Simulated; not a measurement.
# YRbSe2, PBE: a self-consistent calculation at fixed positions

Program: an electronic-structure code (development build), plane waves with its own PAW datasets. The cell is a known structure type with other elements put in, then strained and with its atoms displaced. It was generated, and needn't be a real material.

## Input

Lengths are in Å, energies in eV and positions fractional. Keys for the starting density, mixing and convergence are left out.

```yaml
crystal:
  lattice:
    - [4.244326, -0.001377, -0.003209]
    - [-2.123355, 3.67033, 0.002663]
    - [-0.005026, -2.444208, 7.686674]
  atoms:
    - { symbol: "Y", position: [0.48981, 0.992258, 0.487115] }
    - { symbol: Rb, position: [0.991712, 0.973541, 0.965544] }
    - { symbol: Se, position: [0.20724, 0.49372, 0.730081] }
    - { symbol: Se, position: [0.775351, 0.564295, 0.320916] }
kpoints:
  mp_grid: { grid: [5, 5, 3], shift: [0.0, 0.5, 0.0] }
magnetization:
  spin_polarized: false
scf:
  occupations: { method: fermi_dirac }
  lower_state_search: "off"
hamiltonian:
  pseudopotentials: { kind: paw }
  xc: pbe
basis:
  ecutwfc: 420
```

## Result

- Free energy: -18060.5822 eV per cell, -4515.1456 eV per atom (its zero depends on the PAW datasets)
- Energy extrapolated to zero smearing: -18060.5822 eV per cell
- Valence electrons: 52
- k-points at the start of the run: 38
- Spin: not polarised

Electrons near each atom are the smooth valence density's integral over a sphere (radii in Å: Y 1.40, Rb 1.40, Se 1.40). The spheres may overlap, only waves up to 11 Å⁻¹ are summed, and the values aren't ionic charges.

| Atom | Electrons |
|---|---|
| Y 1 | 8.79 |
| Rb 2 | 7.54 |
| Se 3 | 15.10 |
| Se 4 | 15.18 |

Long-wave Fourier components of the smooth valence density, as its integral over the cell times exp(-iG·r), in electrons:

| h k l | d, Å | Re | Im |
|---|---|---|---|
| 0 0 1 | 7.687 | -10.2 | 2.33 |
| 0 0 2 | 3.844 | -8.69 | 9.99 |
| 1 -1 0 | 3.630 | -0.95 | -0.62 |
| 1 0 0 | 3.627 | 4.12 | 0.15 |
| 0 1 -1 | 3.624 | 0.45 | -0.09 |
| 1 0 -1 | 3.501 | -12.4 | -6.03 |
| 1 -1 1 | 3.500 | -12.0 | -0.69 |
| 0 1 0 | 3.497 | -12.1 | 5.36 |
| 1 -1 -1 | 3.101 | 29.3 | 6.59 |
| 1 0 1 | 3.096 | 29.1 | -0.18 |
| 0 1 -2 | 3.095 | 30.4 | 1.18 |
| 1 0 -2 | 2.875 | 5.64 | 1.78 |
| 0 1 1 | 2.873 | 8.46 | -2.67 |
| 1 -1 2 | 2.872 | 10.2 | -0.60 |

This state isn't known to be the ground state.
